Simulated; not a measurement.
# Sb4Br4S4, r2SCAN: a self-consistent calculation at fixed positions

Program: an electronic-structure code (development build), plane waves with its own PAW datasets. The cell matches entry 2310798 of the Crystallography Open Database, at 1.042 times its volume per atom.

## Input

Lengths are in Å, energies in eV and positions fractional. Keys for the starting density, mixing and convergence are left out.

```yaml
crystal:
  lattice:
    - [8.374992, 0.0, 0.0]
    - [0.0, 9.926291, 0.0]
    - [0.0, 0.0, 4.025268]
  atoms:
    - { symbol: Sb, position: [0.1205, 0.1326, 0.25] }
    - { symbol: Sb, position: [0.8795, 0.8674, 0.75] }
    - { symbol: Sb, position: [0.6205, 0.3674, 0.25] }
    - { symbol: Sb, position: [0.3795, 0.6326, 0.75] }
    - { symbol: Br, position: [0.5133, 0.8227, 0.25] }
    - { symbol: Br, position: [0.4867, 0.1773, 0.75] }
    - { symbol: Br, position: [0.0133, 0.6773, 0.25] }
    - { symbol: Br, position: [0.9867, 0.3227, 0.75] }
    - { symbol: S, position: [0.8376, 0.0456, 0.25] }
    - { symbol: S, position: [0.1624, 0.9544, 0.75] }
    - { symbol: S, position: [0.3376, 0.4544, 0.25] }
    - { symbol: S, position: [0.6624, 0.5456, 0.75] }
kpoints:
  mp_grid: { grid: [2, 2, 5], shift: [0.0, 0.5, 0.5] }
magnetization:
  spin_polarized: false
scf:
  occupations: { method: cold, width: 0.2664 }
  lower_state_search: "off"
hamiltonian:
  pseudopotentials: { kind: paw }
  xc: r2scan
basis:
  ecutwfc: 500
```

## Result

- Free energy: -40797.2111 eV per cell, -3399.7676 eV per atom (its zero depends on the PAW datasets)
- Energy extrapolated to zero smearing: -40797.2111 eV per cell
- Valence electrons: 112
- k-points at the start of the run: 6
- Spin: not polarised

Electrons near each atom are the smooth valence density's integral over a sphere (radii in Å: Sb 1.40, Br 1.40, S 1.32). The spheres may overlap, only waves up to 11 Å⁻¹ are summed, and the values aren't ionic charges.

| Atom | Electrons |
|---|---|
| Sb 1 | 12.82 |
| Sb 2 | 12.82 |
| Sb 3 | 12.82 |
| Sb 4 | 12.82 |
| Br 5 | 6.04 |
| Br 6 | 6.04 |
| Br 7 | 6.04 |
| Br 8 | 6.04 |
| S 9 | 5.27 |
| S 10 | 5.27 |
| S 11 | 5.27 |
| S 12 | 5.27 |

Long-wave Fourier components of the smooth valence density, as its integral over the cell times exp(-iG·r), in electrons:

| h k l | d, Å | Re | Im |
|---|---|---|---|
| 1 1 0 | 6.401 | 24.9 | 0.00 |
| 1 -1 0 | 6.401 | 24.9 | 0.00 |
| 0 2 0 | 4.963 | -2.12 | 0.00 |
| 1 2 0 | 4.270 | -23.8 | 0.00 |
| 1 -2 0 | 4.270 | 23.8 | 0.00 |
| 2 0 0 | 4.188 | 13.0 | 0.00 |
| 2 1 0 | 3.858 | -24.7 | 0.00 |
| 2 -1 0 | 3.858 | 24.7 | 0.00 |
| 0 1 1 | 3.730 | -19.9 | 0.00 |
| 0 1 -1 | 3.730 | 19.9 | 0.00 |
| 1 1 1 | 3.408 | -6.99 | 0.00 |
| 1 1 -1 | 3.408 | 6.99 | 0.00 |
| 1 -1 1 | 3.408 | -6.99 | 0.00 |
| 1 -1 -1 | 3.408 | 6.99 | 0.00 |

This state isn't known to be the ground state.
